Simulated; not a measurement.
# Nd4Cl2F6C2, r2SCAN +U: a self-consistent calculation at fixed positions

Program: an electronic-structure code (development build), plane waves with its own PAW datasets. The cell is a known structure type with other elements put in, at an estimated volume. It was generated, and needn't be a real material.

## Input

Lengths are in Å, energies in eV and positions fractional. Keys for the starting density, mixing and convergence are left out.

```yaml
crystal:
  lattice:
    - [6.791732, 4.85043, 0.0]
    - [6.791732, -4.85043, 0.0]
    - [0.0, 0.0, -4.012231]
  atoms:
    - { symbol: Nd, position: [0.3624, 0.3624, 0.0] }
    - { symbol: Nd, position: [0.6376, 0.6376, 0.0] }
    - { symbol: Nd, position: [0.21059, 0.78941, 0.5] }
    - { symbol: Nd, position: [0.78941, 0.21059, 0.5] }
    - { symbol: Cl, position: [0.1225, 0.1225, 0.0] }
    - { symbol: Cl, position: [0.8775, 0.8775, 0.0] }
    - { symbol: F, position: [0.3428, 0.6572, 0.0] }
    - { symbol: F, position: [0.6572, 0.3428, 0.0] }
    - { symbol: F, position: [0.4948, 0.1528, 0.5] }
    - { symbol: F, position: [0.5052, 0.8472, 0.5] }
    - { symbol: F, position: [0.1528, 0.4948, 0.5] }
    - { symbol: F, position: [0.8472, 0.5052, 0.5] }
    - { symbol: C, position: [0.5, 0.0, 0.5] }
    - { symbol: C, position: [0.0, 0.5, 0.5] }
kpoints:
  mp_grid: { grid: [3, 3, 5], shift: [0.0, 0.0, 0.5] }
magnetization:
  spin_polarized: false
scf:
  occupations: { method: fermi_dirac }
hamiltonian:
  pseudopotentials: { kind: paw }
  xc: r2scan
  hubbard: { projectors: atomic, sites: [{ species: Nd, l: f, u_eff: 4.4 }] }
total_charge: -2
basis:
  ecutwfc: 500
```

## Result

- Free energy: -36865.3307 eV per cell, -2633.2379 eV per atom (its zero depends on the PAW datasets)
- Energy extrapolated to zero smearing: -36865.1510 eV per cell
- Valence electrons: 122
- k-points at the start of the run: 23 (the crystal's symmetry wasn't imposed)
- Spin: not polarised

Electrons near each atom are the smooth valence density's integral over a sphere (radii in Å: Nd 1.40, Cl 1.28, F 0.96, C 1.06). The spheres may overlap, only waves up to 11 Å⁻¹ are summed, and the values aren't ionic charges.

| Atom | Electrons |
|---|---|
| Nd 1 | 11.75 |
| Nd 2 | 11.75 |
| Nd 3 | 11.75 |
| Nd 4 | 11.75 |
| Cl 5 | 6.25 |
| Cl 6 | 6.25 |
| F 7 | 6.82 |
| F 8 | 6.82 |
| F 9 | 7.03 |
| F 10 | 7.03 |
| F 11 | 7.03 |
| F 12 | 7.03 |
| C 13 | 5.53 |
| C 14 | 5.53 |

Eigenvalues of the Hubbard occupation matrices (for one spin):

- Nd 1 4f: 0.00 0.00 0.00 0.01 0.01 0.94 0.98
- Nd 2 4f: 0.00 0.00 0.00 0.01 0.01 0.94 0.98
- Nd 3 4f: 0.00 0.00 0.00 0.01 0.01 0.96 0.97
- Nd 4 4f: 0.00 0.00 0.00 0.01 0.01 0.96 0.97

Long-wave Fourier components of the smooth valence density, as its integral over the cell times exp(-iG·r), in electrons:

| h k l | d, Å | Re | Im |
|---|---|---|---|
| 1 0 0 | 7.894 | -14.0 | 0.00 |
| 0 1 0 | 7.894 | -13.9 | 0.00 |
| 1 1 0 | 6.792 | 10.3 | 0.00 |
| 1 -1 0 | 4.850 | -11.7 | 0.00 |
| 1 2 0 | 4.103 | 17.4 | 0.00 |
| 2 1 0 | 4.103 | 17.4 | 0.00 |
| 0 0 1 | 4.012 | -8.17 | 0.00 |
| 2 0 0 | 3.947 | -8.66 | 0.00 |
| 0 2 0 | 3.947 | -8.66 | 0.00 |
| 0 1 1 | 3.577 | -9.56 | 0.00 |
| 0 1 -1 | 3.577 | -9.54 | 0.00 |
| 1 0 1 | 3.577 | -9.56 | 0.00 |
| 1 0 -1 | 3.577 | -9.54 | 0.00 |
| 1 1 1 | 3.454 | 12.2 | 0.00 |

This state isn't known to be the ground state.
